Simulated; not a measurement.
# AgPtO4Al2, a composed functional: a self-consistent calculation at fixed positions

Program: an electronic-structure code (development build), plane waves with its own PAW datasets. The cell is a crystal's, with a point defect. It was generated, and needn't be a real material.

## Input

Lengths are in Å, energies in eV and positions fractional. Keys for the starting density, mixing and convergence are left out.

```yaml
crystal:
  lattice:
    - [2.891191, 0.007234, -0.016147]
    - [-1.43933, 2.476921, -0.00795]
    - [-0.068127, -0.078066, 12.055344]
  atoms:
    - { symbol: Ag, position: [0.284263, 0.627276, 0.247264] }
    - { symbol: Pt, position: [0.639643, 0.324523, 0.743283] }
    - { symbol: O, position: [0.324633, 0.654173, 0.067138] }
    - { symbol: O, position: [0.7096, 0.345663, 0.582072] }
    - { symbol: O, position: [0.246132, 0.611362, 0.418534] }
    - { symbol: O, position: [0.718004, 0.372216, 0.920439] }
    - { symbol: Al, position: [0.988251, 0.988659, 0.003246] }
    - { symbol: Al, position: [0.997329, 0.011907, 0.502316] }
kpoints:
  mp_grid: { grid: [7, 7, 2], shift: [0.5, 0.5, 0.0] }
magnetization:
  spin_polarized: false
scf:
  occupations: { method: fermi_dirac }
  lower_state_search: "off"
hamiltonian:
  pseudopotentials: { kind: paw }
  xc: { exchange: r2scan, correlation: pbe }
basis:
  ecutwfc: 500
```

## Result

- Free energy: -23500.3394 eV per cell, -2937.5424 eV per atom (its zero depends on the PAW datasets)
- Energy extrapolated to zero smearing: -23500.3310 eV per cell
- Valence electrons: 67
- k-points at the start of the run: 50
- Spin: not polarised

Electrons near each atom are the smooth valence density's integral over a sphere (radii in Å: Ag 1.40, Pt 1.40, O 0.95, Al 1.40). The spheres may overlap, only waves up to 11 Å⁻¹ are summed, and the values aren't ionic charges.

| Atom | Electrons |
|---|---|
| Ag 1 | 18.18 |
| Pt 2 | 17.03 |
| O 3 | 5.95 |
| O 4 | 5.94 |
| O 5 | 5.88 |
| O 6 | 5.88 |
| Al 7 | 4.29 |
| Al 8 | 3.80 |

Long-wave Fourier components of the smooth valence density, as its integral over the cell times exp(-iG·r), in electrons:

| h k l | d, Å | Re | Im |
|---|---|---|---|
| 0 0 1 | 12.054 | -0.10 | -0.61 |
| 0 0 2 | 6.027 | -16.1 | -1.45 |
| 0 0 3 | 4.018 | 2.57 | 1.74 |
| 0 0 4 | 3.014 | 17.9 | 2.41 |
| 1 0 0 | 2.503 | -11.1 | -3.63 |
| 1 -1 0 | 2.493 | -18.5 | 1.25 |
| 0 1 0 | 2.480 | -21.4 | -0.33 |
| 1 0 -1 | 2.459 | 22.7 | 3.24 |
| 1 0 1 | 2.443 | -25.2 | -3.53 |
| 1 -1 -1 | 2.442 | -21.5 | -1.38 |
| 1 -1 1 | 2.439 | 23.2 | 2.99 |
| 0 1 -1 | 2.436 | -20.4 | -1.93 |
| 0 1 1 | 2.423 | 20.6 | 5.08 |
| 0 0 5 | 2.411 | 0.46 | -3.05 |

This state isn't known to be the ground state.
